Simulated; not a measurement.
# Fe8Ba2S6, revPBE: a self-consistent calculation at fixed positions

Program: an electronic-structure code (development build), plane waves with its own PAW datasets. The cell is a known structure type with other elements put in, at an estimated volume. It was generated, and needn't be a real material.

## Input

Lengths are in Å, energies in eV and positions fractional. Keys for the starting density, mixing and convergence are left out.

```yaml
crystal:
  lattice:
    - [3.99010807, 0.0, 0.0]
    - [1.99505354, -6.81520571, 0.0]
    - [0.0, 0.0, -10.19874527]
  atoms:
    - { symbol: Fe, position: [0.1076, 0.7848, 0.4691] }
    - { symbol: Fe, position: [0.8924, 0.2152, 0.9691] }
    - { symbol: Fe, position: [0.8924, 0.2152, 0.5309] }
    - { symbol: Fe, position: [0.1076, 0.7848, 0.0309] }
    - { symbol: Ba, position: [0.2456, 0.5088, 0.75] }
    - { symbol: Ba, position: [0.7544, 0.4912, 0.25] }
    - { symbol: S, position: [0.0684, 0.8632, 0.25] }
    - { symbol: S, position: [0.9316, 0.1368, 0.75] }
    - { symbol: S, position: [0.6492, 0.7016, 0.5536] }
    - { symbol: S, position: [0.3508, 0.2984, 0.0536] }
    - { symbol: S, position: [0.3508, 0.2984, 0.4464] }
    - { symbol: S, position: [0.6492, 0.7016, 0.9464] }
    - { symbol: Fe, position: [0.4977, 0.0046, 0.6268] }
    - { symbol: Fe, position: [0.5023, 0.9954, 0.1268] }
    - { symbol: Fe, position: [0.5023, 0.9954, 0.3732] }
    - { symbol: Fe, position: [0.4977, 0.0046, 0.8732] }
kpoints:
  mp_grid: { grid: [5, 3, 2], shift: [0.0, 0.0, 0.5] }
magnetization:
  spin_polarized: false
scf:
  occupations: { method: fermi_dirac, width: 0.124 }
  lower_state_search: "off"
hamiltonian:
  pseudopotentials: { kind: paw }
  xc: revpbe
basis:
  ecutwfc: 420
```

## Result

- Free energy: -53215.2010 eV per cell, -3325.9501 eV per atom (its zero depends on the PAW datasets)
- Energy extrapolated to zero smearing: -53214.4510 eV per cell
- Valence electrons: 184
- k-points at the start of the run: 8
- Spin: not polarised

Electrons near each atom are the smooth valence density's integral over a sphere (radii in Å: Fe 1.40, Ba 1.40, S 1.32). The spheres may overlap, only waves up to 11 Å⁻¹ are summed, and the values aren't ionic charges.

| Atom | Electrons |
|---|---|
| Fe 1 | 15.87 |
| Fe 2 | 15.87 |
| Fe 3 | 15.87 |
| Fe 4 | 15.87 |
| Ba 5 | 7.43 |
| Ba 6 | 7.43 |
| S 7 | 5.50 |
| S 8 | 5.50 |
| S 9 | 5.59 |
| S 10 | 5.59 |
| S 11 | 5.59 |
| S 12 | 5.59 |
| Fe 13 | 15.77 |
| Fe 14 | 15.77 |
| Fe 15 | 15.77 |
| Fe 16 | 15.77 |

Long-wave Fourier components of the smooth valence density, as its integral over the cell times exp(-iG·r), in electrons:

| h k l | d, Å | Re | Im |
|---|---|---|---|
| 0 1 0 | 6.815 | 57.2 | 0.00 |
| 0 1 1 | 5.667 | 12.4 | 0.00 |
| 0 1 -1 | 5.667 | -12.4 | 0.00 |
| 0 0 2 | 5.099 | 42.9 | 0.00 |
| 0 1 2 | 4.083 | 11.5 | 0.00 |
| 0 1 -2 | 4.083 | 11.5 | 0.00 |
| 1 0 0 | 3.829 | -13.0 | 0.00 |
| 1 1 0 | 3.829 | -13.0 | 0.00 |
| 1 0 1 | 3.585 | -2.91 | 0.00 |
| 1 0 -1 | 3.585 | 2.91 | 0.00 |
| 1 1 1 | 3.585 | 2.91 | 0.00 |
| 1 1 -1 | 3.585 | -2.91 | 0.00 |
| 0 2 0 | 3.408 | 1.74 | 0.00 |
| 0 2 1 | 3.232 | 14.5 | 0.00 |

This state isn't known to be the ground state.
